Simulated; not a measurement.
# Te2La2, PBE: a self-consistent calculation at fixed positions

Program: an electronic-structure code (development build), plane waves with its own PAW datasets. The cell is strained, with displaced atoms. It was generated, and needn't be a real material.

## Input

Lengths are in Å, energies in eV and positions fractional. Keys for the starting density, mixing and convergence are left out.

```yaml
crystal:
  lattice:
    - [-6.564181, 3.301919, 3.122785]
    - [3.403787, 0.052298, 3.313879]
    - [3.350939, 3.33447, 0.105146]
  atoms:
    - { symbol: Te, position: [0.288814, 0.802775, 0.743903] }
    - { symbol: Te, position: [0.760573, 0.276788, 0.188689] }
    - { symbol: La, position: [0.97236, 0.903863, 0.000644] }
    - { symbol: La, position: [0.552676, 0.612164, 0.46497] }
kpoints:
  mp_grid: { grid: [3, 5, 5], shift: [0.5, 0.5, 0.0] }
magnetization:
  spin_polarized: false
scf:
  occupations: { method: fermi_dirac }
  lower_state_search: "off"
hamiltonian:
  pseudopotentials: { kind: paw }
  xc: pbe
basis:
  ecutwfc: 420
```

## Result

- Free energy: -26464.9020 eV per cell, -6616.2255 eV per atom (its zero depends on the PAW datasets)
- Energy extrapolated to zero smearing: -26464.8575 eV per cell
- Valence electrons: 54
- k-points at the start of the run: 38
- Spin: not polarised

Electrons near each atom are the smooth valence density's integral over a sphere (radii in Å: Te 1.40, La 1.40). The spheres may overlap, only waves up to 11 Å⁻¹ are summed, and the values aren't ionic charges.

| Atom | Electrons |
|---|---|
| Te 1 | 14.15 |
| Te 2 | 14.42 |
| La 3 | 8.26 |
| La 4 | 8.26 |

Long-wave Fourier components of the smooth valence density, as its integral over the cell times exp(-iG·r), in electrons:

| h k l | d, Å | Re | Im |
|---|---|---|---|
| 1 0 0 | 7.506 | -2.21 | 4.92 |
| 1 -1 -1 | 4.073 | -4.38 | -2.95 |
| 0 0 1 | 3.964 | 4.03 | -0.42 |
| 0 1 0 | 3.945 | 2.17 | 6.76 |
| 0 1 1 | 3.901 | -12.4 | 1.42 |
| 1 -1 0 | 3.819 | -12.1 | -2.45 |
| 2 0 0 | 3.753 | -11.6 | 5.29 |
| 1 0 -1 | 3.736 | -10.7 | 6.07 |
| 2 -1 -1 | 3.327 | 28.9 | -7.50 |
| 1 0 1 | 3.313 | 28.9 | 1.40 |
| 1 1 0 | 3.237 | 23.4 | -8.46 |
| 1 1 1 | 3.062 | 6.45 | 4.66 |
| 2 -1 0 | 3.038 | 1.70 | -1.41 |
| 2 0 -1 | 2.947 | 1.20 | 4.27 |

This state isn't known to be the ground state.
